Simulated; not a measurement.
# IBaFe2O5, a composed functional: a self-consistent calculation at fixed positions

Program: an electronic-structure code (development build), plane waves with its own PAW datasets. The cell is a known structure type with other elements put in, at an estimated volume. It was generated, and needn't be a real material.

## Input

Lengths are in Å, energies in eV and positions fractional. Keys for the starting density, mixing and convergence are left out.

```yaml
crystal:
  lattice:
    - [4.107458, 0.0, 0.0]
    - [0.0, 4.092564, 0.0]
    - [0.0, 0.0, 7.897706]
  atoms:
    - { symbol: I, position: [0.0, 0.0, 0.5] }
    - { symbol: Ba, position: [0.0, 0.0, 0.0] }
    - { symbol: Fe, position: [0.5, 0.5, 0.26421] }
    - { symbol: Fe, position: [0.5, 0.5, 0.73579] }
    - { symbol: O, position: [0.5, 0.5, 0.0] }
    - { symbol: O, position: [0.5, 0.0, 0.3143] }
    - { symbol: O, position: [0.5, 0.0, 0.6857] }
    - { symbol: O, position: [0.0, 0.5, 0.3129] }
    - { symbol: O, position: [0.0, 0.5, 0.6871] }
kpoints:
  mp_grid: { grid: [3, 3, 2], shift: [0, 0, 0] }
magnetization:
  spin_polarized: false
scf:
  occupations: { method: fermi_dirac }
hamiltonian:
  pseudopotentials: { kind: paw }
  xc:
    exchange: pbe
    correlation: pbe
    exx: { coeff: 0.198, omega: 0.305 }
basis:
  ecutwfc: 420
```

## Result

The hybrid ran on the mesh above. Its free energy and density were then corrected to a 5×5×3 mesh, by adding the change that a PBE run showed between the two meshes.

- Free energy: -25256.1490 eV per cell, -2806.2388 eV per atom (its zero depends on the PAW datasets)
- Valence electrons: 89
- k-points at the start of the run: 8
- Spin: not polarised

Electrons near each atom are the smooth valence density's integral over a sphere (radii in Å: I 1.40, Ba 1.40, Fe 1.40, O 0.95). The spheres may overlap, only waves up to 11 Å⁻¹ are summed, and the values aren't ionic charges.

| Atom | Electrons |
|---|---|
| I 1 | 14.62 |
| Ba 2 | 7.32 |
| Fe 3 | 15.55 |
| Fe 4 | 15.55 |
| O 5 | 5.61 |
| O 6 | 5.54 |
| O 7 | 5.54 |
| O 8 | 5.54 |
| O 9 | 5.54 |

Long-wave Fourier components of the smooth valence density, as its integral over the cell times exp(-iG·r), in electrons:

| h k l | d, Å | Re | Im |
|---|---|---|---|
| 0 0 1 | 7.898 | -12.9 | 0.00 |
| 1 0 0 | 4.107 | -13.7 | 0.00 |
| 0 1 0 | 4.093 | -13.7 | 0.00 |
| 0 0 2 | 3.949 | -17.3 | 0.00 |
| 1 0 1 | 3.644 | -9.71 | 0.00 |
| 1 0 -1 | 3.644 | -9.71 | 0.00 |
| 0 1 1 | 3.634 | -9.86 | 0.00 |
| 0 1 -1 | 3.634 | -9.86 | 0.00 |
| 1 1 0 | 2.899 | 21.9 | 0.00 |
| 1 -1 0 | 2.899 | 21.9 | 0.00 |
| 1 0 2 | 2.847 | 29.9 | 0.00 |
| 1 0 -2 | 2.847 | 29.9 | 0.00 |
| 0 1 2 | 2.842 | 30.0 | 0.00 |
| 0 1 -2 | 2.842 | 30.0 | 0.00 |

This state isn't known to be the ground state.
